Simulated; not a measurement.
# P6Zn6Pr2, PBE: a self-consistent calculation at fixed positions

Program: an electronic-structure code (development build), plane waves with its own PAW datasets. The cell is strained, with displaced atoms. It was generated, and needn't be a real material.

## Input

Lengths are in Å, energies in eV and positions fractional. Keys for the starting density, mixing and convergence are left out.

```yaml
crystal:
  lattice:
    - [2.028597, 3.664182, 0.108293]
    - [-1.894237, 3.586609, 0.157021]
    - [-0.240648, 0.756488, 19.085575]
  atoms:
    - { symbol: P, position: [0.331761, 0.338476, 0.593198] }
    - { symbol: P, position: [0.65954, 0.676731, 0.09077] }
    - { symbol: P, position: [0.291915, 0.355206, 0.921589] }
    - { symbol: P, position: [0.652418, 0.660608, 0.411285] }
    - { symbol: Zn, position: [0.32636, 0.370653, 0.129244] }
    - { symbol: Zn, position: [0.681581, 0.68693, 0.642288] }
    - { symbol: Zn, position: [0.257533, 0.344251, 0.370114] }
    - { symbol: Zn, position: [0.602608, 0.713129, 0.860787] }
    - { symbol: Zn, position: [0.351739, 0.271933, 0.738246] }
    - { symbol: Zn, position: [0.64784, 0.653917, 0.251505] }
    - { symbol: P, position: [0.35268, 0.268269, 0.254446] }
    - { symbol: P, position: [0.675095, 0.689146, 0.757516] }
    - { symbol: Pr, position: [0.977271, 0.976599, 0.996647] }
    - { symbol: Pr, position: [0.012909, 0.966283, 0.504731] }
kpoints:
  mp_grid: { grid: [5, 5, 1], shift: [0.5, 0.0, 0.0] }
magnetization:
  spin_polarized: false
scf:
  occupations: { method: fermi_dirac }
  lower_state_search: "off"
hamiltonian:
  pseudopotentials: { kind: paw }
  xc: pbe
basis:
  ecutwfc: 420
```

## Result

- Free energy: -38321.9066 eV per cell, -2737.2790 eV per atom (its zero depends on the PAW datasets)
- Energy extrapolated to zero smearing: -38321.4603 eV per cell
- Valence electrons: 128
- k-points at the start of the run: 13
- Spin: not polarised

Electrons near each atom are the smooth valence density's integral over a sphere (radii in Å: P 1.39, Zn 1.40, Pr 1.40). The spheres may overlap, only waves up to 11 Å⁻¹ are summed, and the values aren't ionic charges.

| Atom | Electrons |
|---|---|
| P 1 | 4.70 |
| P 2 | 4.61 |
| P 3 | 4.66 |
| P 4 | 4.65 |
| Zn 5 | 11.38 |
| Zn 6 | 11.52 |
| Zn 7 | 11.56 |
| Zn 8 | 11.59 |
| Zn 9 | 11.61 |
| Zn 10 | 11.50 |
| P 11 | 4.93 |
| P 12 | 5.39 |
| Pr 13 | 10.56 |
| Pr 14 | 10.50 |

Long-wave Fourier components of the smooth valence density, as its integral over the cell times exp(-iG·r), in electrons:

| h k l | d, Å | Re | Im |
|---|---|---|---|
| 0 0 1 | 19.040 | -0.47 | 1.48 |
| 0 0 2 | 9.520 | -6.03 | -1.34 |
| 0 0 3 | 6.347 | 3.83 | -1.91 |
| 0 0 4 | 4.760 | -2.36 | 2.60 |
| 0 0 5 | 3.808 | -4.02 | -1.16 |
| 1 1 0 | 3.615 | -24.8 | -0.74 |
| 1 1 1 | 3.603 | 10.0 | -1.64 |
| 1 0 0 | 3.505 | -20.1 | -3.20 |
| 1 1 -1 | 3.503 | -1.75 | 5.04 |
| 1 1 2 | 3.469 | 32.5 | 6.24 |
| 1 0 1 | 3.455 | -12.1 | -3.10 |
| 1 0 -1 | 3.439 | 4.28 | 4.80 |
| 0 1 0 | 3.390 | -16.1 | 4.06 |
| 0 1 1 | 3.372 | -7.31 | 8.74 |

This state isn't known to be the ground state.
